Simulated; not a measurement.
# Cl4Re2, HSE06: a self-consistent calculation at fixed positions

Program: an electronic-structure code (development build), plane waves with its own PAW datasets. The cell is a known structure type with other elements put in, at an estimated volume. It was generated, and needn't be a real material.

## Input

Lengths are in Å, energies in eV and positions fractional. Keys for the starting density, mixing and convergence are left out.

```yaml
crystal:
  lattice:
    - [3.870576, 0.0, 0.0]
    - [0.0, 5.941012, 0.0]
    - [0.0, 0.0, 5.839735]
  atoms:
    - { symbol: Cl, position: [0.0, 0.347, 0.258] }
    - { symbol: Cl, position: [0.5, 0.153, 0.758] }
    - { symbol: Cl, position: [0.0, 0.653, 0.742] }
    - { symbol: Cl, position: [0.5, 0.847, 0.242] }
    - { symbol: Re, position: [0.0, 0.0, 0.0], spin: 2.0 }
    - { symbol: Re, position: [0.5, 0.5, 0.5], spin: -2.0 }
kpoints:
  mp_grid: { grid: [5, 3, 3], shift: [0, 0, 0] }
magnetization:
  spin_polarized: true
scf:
  occupations: { method: fermi_dirac }
hamiltonian:
  pseudopotentials: { kind: paw }
  xc: hse06
basis:
  ecutwfc: 420
```

## Result

- Free energy: -26057.2124 eV per cell, -4342.8687 eV per atom (its zero depends on the PAW datasets)
- Energy extrapolated to zero smearing: -26057.2123 eV per cell
- Valence electrons: 58
- k-points at the start of the run: 15
- Spin: collinear
- Total spin moment of the cell: about 0.0 μB

Electrons near each atom are the smooth valence density's integral over a sphere (radii in Å: Cl 1.28, Re 1.40). The spheres may overlap, only waves up to 11 Å⁻¹ are summed, and the values aren't ionic charges. The spin moments are the program's own, from other spheres that don't overlap.

| Atom | Electrons | Spin moment, μB |
|---|---|---|
| Cl 1 | 6.27 | 0.01 |
| Cl 2 | 6.27 | -0.01 |
| Cl 3 | 6.27 | 0.01 |
| Cl 4 | 6.27 | -0.01 |
| Re 5 | 13.29 | 0.73 |
| Re 6 | 13.29 | -0.73 |

Long-wave Fourier components of the smooth valence density, as its integral over the cell times exp(-iG·r), in electrons:

| h k l | d, Å | Re | Im |
|---|---|---|---|
| 0 1 1 | 4.165 | 21.9 | 0.00 |
| 0 1 -1 | 4.165 | 21.9 | 0.00 |
| 1 1 0 | 3.243 | 8.80 | 0.00 |
| 1 -1 0 | 3.243 | 8.80 | 0.00 |
| 1 0 1 | 3.226 | 16.8 | 0.00 |
| 1 0 -1 | 3.226 | 16.8 | 0.00 |
| 0 2 0 | 2.970 | 11.6 | 0.00 |
| 0 0 2 | 2.920 | 2.88 | 0.00 |
| 1 1 1 | 2.835 | -10.3 | 0.00 |
| 1 1 -1 | 2.835 | 10.3 | 0.00 |
| 1 -1 1 | 2.835 | 10.3 | 0.00 |
| 1 -1 -1 | 2.835 | -10.3 | 0.00 |
| 0 2 1 | 2.648 | 10.5 | 0.00 |
| 0 2 -1 | 2.648 | -10.5 | 0.00 |

This state isn't known to be the ground state.
